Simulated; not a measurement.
# Al12O18, r2SCAN: a self-consistent calculation at fixed positions

Program: an electronic-structure code (development build), plane waves with its own PAW datasets. The cell is a slab in vacuum. It was generated, and needn't be a real material.

## Input

Lengths are in Å, energies in eV and positions fractional. Keys for the starting density, mixing and convergence are left out.

```yaml
crystal:
  lattice:
    - [4.660169, 0.0, 0.0]
    - [2.305892, 4.074577, 0.0]
    - [0.0, 0.0, 29.33069768]
  atoms:
    - { symbol: Al, position: [0.273317, 0.188143, 0.33897344] }
    - { symbol: Al, position: [0.9159, 0.897958, 0.48792247] }
    - { symbol: Al, position: [0.563848, 0.506779, 0.63059847] }
    - { symbol: Al, position: [0.898864, 0.880871, 0.39358664] }
    - { symbol: Al, position: [0.566725, 0.532967, 0.53850897] }
    - { symbol: Al, position: [0.196806, 0.222218, 0.68950506] }
    - { symbol: Al, position: [0.529513, 0.58624, 0.32423378] }
    - { symbol: Al, position: [0.220264, 0.24142, 0.46632585] }
    - { symbol: Al, position: [0.864915, 0.878344, 0.61346228] }
    - { symbol: Al, position: [0.557494, 0.562044, 0.41148186] }
    - { symbol: Al, position: [0.208426, 0.251216, 0.55549276] }
    - { symbol: Al, position: [0.933226, 0.844443, 0.71020123] }
    - { symbol: O, position: [0.515589, 0.901429, 0.29520287] }
    - { symbol: O, position: [0.164503, 0.569609, 0.43641721] }
    - { symbol: O, position: [0.8792, 0.234877, 0.58835622] }
    - { symbol: O, position: [0.248313, 0.542864, 0.28979877] }
    - { symbol: O, position: [0.938441, 0.190903, 0.44510582] }
    - { symbol: O, position: [0.574218, 0.841768, 0.58222533] }
    - { symbol: O, position: [0.932224, 0.234953, 0.29388408] }
    - { symbol: O, position: [0.59642, 0.872774, 0.43919399] }
    - { symbol: O, position: [0.273937, 0.541115, 0.58467681] }
    - { symbol: O, position: [0.259794, 0.832539, 0.36431688] }
    - { symbol: O, position: [0.909459, 0.498251, 0.51513639] }
    - { symbol: O, position: [0.615645, 0.155297, 0.66564452] }
    - { symbol: O, position: [0.559305, 0.223995, 0.36759846] }
    - { symbol: O, position: [0.221106, 0.91875, 0.51909861] }
    - { symbol: O, position: [0.891054, 0.529808, 0.65562686] }
    - { symbol: O, position: [0.843336, 0.558426, 0.37272342] }
    - { symbol: O, position: [0.545824, 0.18158, 0.51712043] }
    - { symbol: O, position: [0.236193, 0.835204, 0.65828129] }
kpoints:
  mp_grid: { grid: [5, 5, 1], shift: [0.0, 0.0, 0.0] }
magnetization:
  spin_polarized: false
scf:
  occupations: { method: fermi_dirac, width: 0.0105 }
  lower_state_search: "off"
hamiltonian:
  pseudopotentials: { kind: paw }
  xc: r2scan
efield:
  axis: 3
  dipole_correction: true
  amplitude: -0.171
basis:
  ecutwfc: 500
```

## Result

- Free energy: -16746.9688 eV per cell, -558.2323 eV per atom (its zero depends on the PAW datasets)
- Energy extrapolated to zero smearing: -16746.9654 eV per cell
- Valence electrons: 144
- k-points at the start of the run: 13
- Spin: not polarised

Electrons near each atom are the smooth valence density's integral over a sphere (radii in Å: Al 1.40, O 0.95). The spheres may overlap, only waves up to 11 Å⁻¹ are summed, and the values aren't ionic charges.

| Atom | Electrons |
|---|---|
| Al 1 | 4.31 |
| Al 2 | 3.97 |
| Al 3 | 4.76 |
| Al 4 | 4.50 |
| Al 5 | 4.73 |
| Al 6 | 3.01 |
| Al 7 | 5.11 |
| Al 8 | 5.12 |
| Al 9 | 3.93 |
| Al 10 | 4.24 |
| Al 11 | 4.91 |
| Al 12 | 2.20 |
| O 13 | 5.66 |
| O 14 | 6.01 |
| O 15 | 5.98 |
| O 16 | 5.47 |
| O 17 | 6.02 |
| O 18 | 5.97 |
| O 19 | 5.40 |
| O 20 | 5.96 |
| O 21 | 6.01 |
| O 22 | 6.08 |
| O 23 | 6.06 |
| O 24 | 5.89 |
| O 25 | 6.02 |
| O 26 | 6.02 |
| O 27 | 5.96 |
| O 28 | 6.01 |
| O 29 | 6.02 |
| O 30 | 5.90 |

Long-wave Fourier components of the smooth valence density, as its integral over the cell times exp(-iG·r), in electrons:

| h k l | d, Å | Re | Im |
|---|---|---|---|
| 0 0 1 | 29.331 | -102 | -8.87 |
| 0 0 2 | 14.665 | 19.2 | 3.01 |
| 0 0 3 | 9.777 | 26.1 | 9.06 |
| 0 0 4 | 7.333 | -15.2 | -8.52 |
| 0 0 5 | 5.866 | -8.50 | -3.53 |
| 0 0 6 | 4.888 | 8.87 | 6.49 |
| 0 0 7 | 4.190 | 4.72 | 6.87 |
| 0 1 0 | 4.075 | -1.02 | 1.16 |
| 1 0 0 | 4.056 | 0.06 | 0.16 |
| 0 1 1 | 4.036 | 0.84 | 0.89 |
| 0 1 -1 | 4.036 | 0.29 | -2.02 |
| 1 1 0 | 4.035 | -0.94 | -4.96 |
| 1 0 1 | 4.018 | -4.36 | 1.40 |
| 1 0 -1 | 4.018 | 2.96 | -4.11 |

This state isn't known to be the ground state.
